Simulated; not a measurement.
# Mg2Si2Ce, PBE: a self-consistent calculation at fixed positions

Program: an electronic-structure code (development build), plane waves with its own PAW datasets. The cell is a slab in vacuum. It was generated, and needn't be a real material.

## Input

Lengths are in Å, energies in eV and positions fractional. Keys for the starting density, mixing and convergence are left out.

```yaml
crystal:
  lattice:
    - [5.744153, 0.0, 0.0]
    - [0.001628, -4.230847, 0.0]
    - [0.0, 0.0, 15.917473]
  atoms:
    - { symbol: Mg, position: [0.482118, 0.480923, 0.199412] }
    - { symbol: Mg, position: [0.551032, 0.95892, 0.072876] }
    - { symbol: Si, position: [0.218828, 0.508159, 0.065087] }
    - { symbol: Si, position: [0.818329, 0.53892, 0.090912] }
    - { symbol: Ce, position: [0.01604, 0.012933, 0.194486] }
kpoints:
  mp_grid: { grid: [3, 4, 1], shift: [0.5, 0.0, 0.0] }
magnetization:
  spin_polarized: true
scf:
  occupations: { method: fermi_dirac }
hamiltonian:
  pseudopotentials: { kind: paw }
  xc: pbe
basis:
  ecutwfc: 420
```

## Result

- Free energy: -11692.9530 eV per cell, -2338.5906 eV per atom (its zero depends on the PAW datasets)
- Energy extrapolated to zero smearing: -11692.8203 eV per cell
- Valence electrons: 40
- k-points at the start of the run: 7
- Spin: collinear
- Total spin moment of the cell: about 1.1 μB

Electrons near each atom are the smooth valence density's integral over a sphere (radii in Å: Mg 1.40, Si 1.40, Ce 1.40). The spheres may overlap, only waves up to 11 Å⁻¹ are summed, and the values aren't ionic charges. The spin moments are the program's own, from other spheres that don't overlap.

| Atom | Electrons | Spin moment, μB |
|---|---|---|
| Mg 1 | 8.99 | 0.01 |
| Mg 2 | 9.05 | 0.00 |
| Si 3 | 3.21 | 0.01 |
| Si 4 | 3.47 | -0.01 |
| Ce 5 | 9.35 | 0.87 |

Long-wave Fourier components of the smooth valence density, as its integral over the cell times exp(-iG·r), in electrons:

| h k l | d, Å | Re | Im |
|---|---|---|---|
| 0 0 1 | 15.918 | 22.6 | -28.1 |
| 0 0 2 | 7.959 | -5.91 | -25.2 |
| 1 0 0 | 5.744 | -6.54 | 0.65 |
| 1 0 1 | 5.403 | -5.77 | 4.58 |
| 1 0 -1 | 5.403 | -5.30 | -1.67 |
| 0 0 3 | 5.306 | -12.5 | -4.62 |
| 1 0 2 | 4.658 | -1.77 | 7.12 |
| 1 0 -2 | 4.658 | -4.45 | -2.67 |
| 0 1 0 | 4.231 | 2.47 | 1.19 |
| 0 1 1 | 4.089 | 2.99 | 1.55 |
| 0 1 -1 | 4.089 | 3.39 | 2.23 |
| 0 0 4 | 3.979 | -0.33 | 3.32 |
| 1 0 3 | 3.897 | 2.49 | 5.73 |
| 1 0 -3 | 3.897 | -4.06 | -4.02 |

This state isn't known to be the ground state. An open f shell has many self-consistent states, and a run often ends in a higher one.
